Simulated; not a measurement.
# Os7RuSi8La4, LDA: a self-consistent calculation at fixed positions

Program: an electronic-structure code (development build), plane waves with its own PAW datasets. The cell is a crystal's, with a point defect. It was generated, and needn't be a real material.

## Input

Lengths are in Å, energies in eV and positions fractional. Keys for the starting density, mixing and convergence are left out.

```yaml
crystal:
  lattice:
    - [2.008151, 6.215566, 4.933827]
    - [6.220842, -2.144767, 4.943154]
    - [2.158373, 2.121684, -5.058927]
  atoms:
    - { symbol: Os, position: [0.342881, 0.424953, 0.297592] }
    - { symbol: Os, position: [0.362779, 0.921947, 0.804744] }
    - { symbol: Os, position: [0.897452, 0.185701, 0.576279] }
    - { symbol: Os, position: [0.869699, 0.68844, 0.05492] }
    - { symbol: Os, position: [0.145156, 0.309806, 0.946891] }
    - { symbol: Os, position: [0.119843, 0.820487, 0.453352] }
    - { symbol: Ru, position: [0.625279, 0.041331, 0.154557] }
    - { symbol: Os, position: [0.627429, 0.555914, 0.69995] }
    - { symbol: Si, position: [0.167181, 0.107179, 0.512304] }
    - { symbol: Si, position: [0.160616, 0.602021, 0.057702] }
    - { symbol: Si, position: [0.67562, 0.374076, 0.294405] }
    - { symbol: Si, position: [0.700737, 0.835754, 0.795562] }
    - { symbol: Si, position: [0.305368, 0.154514, 0.186857] }
    - { symbol: Si, position: [0.334594, 0.646609, 0.731829] }
    - { symbol: Si, position: [0.813852, 0.398415, 0.963743] }
    - { symbol: Si, position: [0.826886, 0.917518, 0.497958] }
    - { symbol: La, position: [0.00732, 0.998236, 0.999911] }
    - { symbol: La, position: [0.004905, 0.517809, 0.509011] }
    - { symbol: La, position: [0.506589, 0.251574, 0.752954] }
    - { symbol: La, position: [0.490067, 0.748859, 0.282386] }
kpoints:
  mp_grid: { grid: [3, 3, 3], shift: [0.0, 0.0, 0.5] }
magnetization:
  spin_polarized: false
scf:
  occupations: { method: fermi_dirac, width: 0.0429 }
  lower_state_search: "off"
hamiltonian:
  pseudopotentials: { kind: paw }
  xc: lda
basis:
  ecutwfc: 420
```

## Result

- Free energy: -112771.4646 eV per cell, -5638.5732 eV per atom (its zero depends on the PAW datasets)
- Energy extrapolated to zero smearing: -112771.4287 eV per cell
- Valence electrons: 204
- k-points at the start of the run: 14
- Spin: not polarised

Electrons near each atom are the smooth valence density's integral over a sphere (radii in Å: Os 1.40, Ru 1.40, Si 1.40, La 1.40). The spheres may overlap, only waves up to 11 Å⁻¹ are summed, and the values aren't ionic charges.

| Atom | Electrons |
|---|---|
| Os 1 | 15.21 |
| Os 2 | 15.11 |
| Os 3 | 15.24 |
| Os 4 | 15.21 |
| Os 5 | 15.29 |
| Os 6 | 15.20 |
| Ru 7 | 15.29 |
| Os 8 | 15.21 |
| Si 9 | 4.21 |
| Si 10 | 4.34 |
| Si 11 | 3.63 |
| Si 12 | 4.19 |
| Si 13 | 4.45 |
| Si 14 | 4.11 |
| Si 15 | 3.95 |
| Si 16 | 3.96 |
| La 17 | 8.33 |
| La 18 | 8.33 |
| La 19 | 8.27 |
| La 20 | 8.29 |

Long-wave Fourier components of the smooth valence density, as its integral over the cell times exp(-iG·r), in electrons:

| h k l | d, Å | Re | Im |
|---|---|---|---|
| 1 0 0 | 7.662 | 4.11 | -4.91 |
| 0 1 0 | 7.353 | 0.85 | 2.29 |
| 1 1 0 | 6.433 | -2.73 | -0.63 |
| 0 0 1 | 5.555 | 3.84 | 4.13 |
| 0 1 -1 | 5.258 | 1.36 | -2.91 |
| 1 1 -1 | 5.011 | -75.3 | -3.22 |
| 1 -1 0 | 4.618 | 4.96 | 1.19 |
| 1 0 -1 | 4.592 | -0.94 | 2.93 |
| 1 0 1 | 4.408 | -7.90 | 2.28 |
| 2 1 0 | 3.956 | 3.62 | 1.33 |
| 0 1 1 | 3.903 | 11.4 | -1.53 |
| 1 -1 1 | 3.876 | 16.1 | -0.78 |
| 2 0 0 | 3.831 | 7.65 | -2.37 |
| 1 2 0 | 3.827 | 16.0 | 0.10 |

This state isn't known to be the ground state.
